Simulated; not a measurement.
# O4Na4Cu4, PBE +U: a self-consistent calculation at fixed positions

Program: an electronic-structure code (development build), plane waves with its own PAW datasets. The cell matches entry 1536949 of the Crystallography Open Database, at 1.035 times its volume per atom.

## Input

Lengths are in Å, energies in eV and positions fractional. Keys for the starting density, mixing and convergence are left out.

```yaml
crystal:
  lattice:
    - [-4.48136486, 4.48136486, 2.35978427]
    - [4.48136486, -4.48136486, 2.35978427]
    - [4.48136486, 4.48136486, -2.35978427]
  atoms:
    - { symbol: O, position: [0.0, 0.2917, 0.2917] }
    - { symbol: O, position: [0.2917, 0.0, 0.2917] }
    - { symbol: O, position: [0.0, 0.7083, 0.7083] }
    - { symbol: O, position: [0.7083, 0.0, 0.7083] }
    - { symbol: Na, position: [0.1736, 0.5, 0.6736] }
    - { symbol: Na, position: [0.5, 0.8264, 0.3264] }
    - { symbol: Na, position: [0.8264, 0.5, 0.3264] }
    - { symbol: Na, position: [0.5, 0.1736, 0.6736] }
    - { symbol: Cu, position: [0.1483, 0.1483, 0.2966] }
    - { symbol: Cu, position: [0.1483, 0.8517, 0.0] }
    - { symbol: Cu, position: [0.8517, 0.8517, 0.7034] }
    - { symbol: Cu, position: [0.8517, 0.1483, 0.0] }
kpoints:
  mp_grid: { grid: [4, 4, 3], shift: [0.0, 0.0, 0.5] }
magnetization:
  spin_polarized: true
scf:
  occupations: { method: methfessel_paxton, width: 0.1852 }
hamiltonian:
  pseudopotentials: { kind: paw }
  xc: pbe
  hubbard:
    projectors: all-electron-ortho-atomic
    sites: [{ species: Cu, l: d, u_eff: 1.18 }]
basis:
  ecutwfc: 420
```

## Result

- Free energy: -34717.4072 eV per cell, -2893.1173 eV per atom (its zero depends on the PAW datasets)
- Energy extrapolated to zero smearing: -34717.4072 eV per cell
- Valence electrons: 136
- k-points at the start of the run: 17
- Spin: collinear, with every site's spin moment under 0.01 μB

Electrons near each atom are the smooth valence density's integral over a sphere (radii in Å: O 0.95, Na 1.40, Cu 1.40). The spheres may overlap, only waves up to 11 Å⁻¹ are summed, and the values aren't ionic charges.

| Atom | Electrons |
|---|---|
| O 1 | 5.66 |
| O 2 | 5.66 |
| O 3 | 5.66 |
| O 4 | 5.66 |
| Na 5 | 8.38 |
| Na 6 | 8.38 |
| Na 7 | 8.38 |
| Na 8 | 8.38 |
| Cu 9 | 19.05 |
| Cu 10 | 19.05 |
| Cu 11 | 19.05 |
| Cu 12 | 19.05 |

Long-wave Fourier components of the smooth valence density, as the integral over the cell of the density times exp(-iG·r), in electrons:

| h k l | d, Å | Re | Im |
|---|---|---|---|
| 0 0 1 | 6.338 | 4.12 | 0.00 |
| 1 -1 0 | 6.338 | 4.12 | 0.00 |
| 1 -1 1 | 4.481 | -11.3 | 0.00 |
| 1 -1 -1 | 4.481 | -11.3 | 0.00 |
| 0 1 0 | 4.176 | 38.8 | 0.00 |
| 0 1 -1 | 4.176 | 38.8 | 0.00 |
| 1 0 0 | 4.176 | 38.8 | 0.00 |
| 1 0 -1 | 4.176 | 38.8 | 0.00 |
| 0 0 2 | 3.169 | -26.7 | 0.00 |
| 2 -2 0 | 3.169 | -26.7 | 0.00 |
| 0 1 1 | 3.055 | -6.40 | 0.00 |
| 0 1 -2 | 3.055 | -6.40 | 0.00 |
| 1 0 1 | 3.055 | -6.40 | 0.00 |
| 1 0 -2 | 3.055 | -6.40 | 0.00 |

This state isn't known to be the ground state.
